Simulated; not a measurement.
# S4Si2, r2SCAN: a self-consistent calculation at fixed positions

Program: an electronic-structure code (development build), plane waves with its own PAW datasets. The cell matches entry 1528804 of the Crystallography Open Database, at 0.962 times its volume per atom.

## Input

Lengths are in Å, energies in eV and positions fractional. Keys for the starting density, mixing and convergence are left out.

```yaml
crystal:
  lattice:
    - [-2.67510903, 2.67510903, 4.30287832]
    - [2.67510903, -2.67510903, 4.30287832]
    - [2.67510903, 2.67510903, -4.30287832]
  atoms:
    - { symbol: S, position: [0.375, 0.3522, 0.4772] }
    - { symbol: S, position: [0.6478, 0.125, 0.0228] }
    - { symbol: S, position: [0.875, 0.8978, 0.5228] }
    - { symbol: S, position: [0.1022, 0.625, 0.9772] }
    - { symbol: Si, position: [0.0, 0.0, 0.0] }
    - { symbol: Si, position: [0.75, 0.25, 0.5] }
kpoints:
  mp_grid: { grid: [4, 4, 5], shift: [0.5, 0.5, 0.0] }
magnetization:
  spin_polarized: false
scf:
  occupations: { method: fermi_dirac }
  lower_state_search: "off"
hamiltonian:
  pseudopotentials: { kind: paw }
  xc: r2scan
basis:
  ecutwfc: 500
```

## Result

- Free energy: -4905.7045 eV per cell, -817.6174 eV per atom (its zero depends on the PAW datasets)
- Energy extrapolated to zero smearing: -4905.7045 eV per cell
- Valence electrons: 32
- k-points at the start of the run: 26
- Spin: not polarised

Electrons near each atom are the smooth valence density's integral over a sphere (radii in Å: S 1.32, Si 1.40). The spheres may overlap, only waves up to 11 Å⁻¹ are summed, and the values aren't ionic charges.

| Atom | Electrons |
|---|---|
| S 1 | 5.58 |
| S 2 | 5.58 |
| S 3 | 5.58 |
| S 4 | 5.58 |
| Si 5 | 4.22 |
| Si 6 | 4.22 |

Long-wave Fourier components of the smooth valence density, as its integral over the cell times exp(-iG·r), in electrons:

| h k l | d, Å | Re | Im |
|---|---|---|---|
| 0 1 0 | 4.544 | 2.94 | -2.94 |
| 0 1 -1 | 4.544 | 2.94 | 2.94 |
| 1 0 0 | 4.544 | 2.94 | 2.94 |
| 1 0 -1 | 4.544 | 2.94 | -2.94 |
| 2 0 -1 | 2.841 | 1.70 | -9.51 |
| 0 2 -1 | 2.841 | 1.70 | -9.51 |
| 1 1 0 | 2.841 | 1.70 | 9.51 |
| 1 1 -2 | 2.841 | 1.70 | 9.51 |
| 1 -1 1 | 2.675 | -6.88 | 0.00 |
| 1 -1 -1 | 2.675 | -6.88 | 0.00 |
| 1 2 -2 | 2.528 | 0.02 | -0.02 |
| 1 2 -1 | 2.528 | 0.02 | 0.02 |
| 2 1 -2 | 2.528 | 0.02 | 0.02 |
| 2 1 -1 | 2.528 | 0.02 | -0.02 |

This state isn't known to be the ground state.
